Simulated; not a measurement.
# Ca4Si6Ag2, PBE: a self-consistent calculation at fixed positions

Program: an electronic-structure code (development build), plane waves with its own PAW datasets. The cell is strained, with displaced atoms. It was generated, and needn't be a real material.

## Input

Lengths are in Å, energies in eV and positions fractional. Keys for the starting density, mixing and convergence are left out.

```yaml
crystal:
  lattice:
    - [-4.156522, 7.198525, -0.372213]
    - [4.108888, -0.251145, 4.320186]
    - [4.246873, 7.250729, -0.550726]
  atoms:
    - { symbol: Ca, position: [0.246745, 0.493712, 0.753235] }
    - { symbol: Ca, position: [0.757914, 0.508396, 0.243701] }
    - { symbol: Ca, position: [0.24409, 0.496309, 0.256548] }
    - { symbol: Ca, position: [0.746015, 0.492777, 0.748121] }
    - { symbol: Si, position: [0.836188, 0.997498, 0.320272] }
    - { symbol: Si, position: [0.160556, 0.996944, 0.680184] }
    - { symbol: Si, position: [0.677467, 0.008005, 0.157257] }
    - { symbol: Si, position: [0.327265, 0.9922, 0.83232] }
    - { symbol: Si, position: [0.163577, 0.996885, 0.160667] }
    - { symbol: Si, position: [0.831899, 0.987455, 0.843492] }
    - { symbol: Ag, position: [0.673702, 0.008101, 0.66832] }
    - { symbol: Ag, position: [0.321737, 0.986964, 0.346385] }
kpoints:
  mp_grid: { grid: [4, 4, 3], shift: [0.0, 0.0, 0.5] }
magnetization:
  spin_polarized: false
scf:
  occupations: { method: methfessel_paxton, width: 0.0415 }
  lower_state_search: "off"
hamiltonian:
  pseudopotentials: { kind: paw }
  xc: pbe
basis:
  ecutwfc: 420
```

## Result

- Free energy: -26268.4636 eV per cell, -2189.0386 eV per atom (its zero depends on the PAW datasets)
- Energy extrapolated to zero smearing: -26268.4636 eV per cell
- Valence electrons: 102
- k-points at the start of the run: 26
- Spin: not polarised

Electrons near each atom are the smooth valence density's integral over a sphere (radii in Å: Ca 1.40, Si 1.40, Ag 1.40). The spheres may overlap, only waves up to 11 Å⁻¹ are summed, and the values aren't ionic charges.

| Atom | Electrons |
|---|---|
| Ca 1 | 8.43 |
| Ca 2 | 8.44 |
| Ca 3 | 8.40 |
| Ca 4 | 8.41 |
| Si 5 | 3.42 |
| Si 6 | 3.49 |
| Si 7 | 3.45 |
| Si 8 | 3.47 |
| Si 9 | 3.42 |
| Si 10 | 3.49 |
| Ag 11 | 18.28 |
| Ag 12 | 18.27 |

Long-wave Fourier components of the smooth valence density, as its integral over the cell times exp(-iG·r), in electrons:

| h k l | d, Å | Re | Im |
|---|---|---|---|
| 1 0 1 | 7.181 | -14.2 | 0.29 |
| 0 0 1 | 5.893 | -14.1 | 0.90 |
| 1 -1 0 | 5.651 | -13.9 | -0.08 |
| 1 0 0 | 5.498 | -11.0 | -0.11 |
| 0 1 1 | 5.342 | -11.7 | 0.64 |
| 0 1 0 | 4.380 | 15.4 | 0.38 |
| 1 -1 -1 | 4.199 | 26.2 | 1.10 |
| 1 0 2 | 3.975 | 26.7 | -2.10 |
| 1 -1 1 | 3.968 | -11.4 | 0.48 |
| 2 -1 1 | 3.881 | 25.6 | -0.85 |
| 0 1 2 | 3.638 | 6.24 | 1.13 |
| 2 0 1 | 3.624 | 25.7 | -0.50 |
| 2 -1 0 | 3.611 | 5.22 | -0.05 |
| 1 1 2 | 3.591 | 24.5 | -1.84 |

This state isn't known to be the ground state.
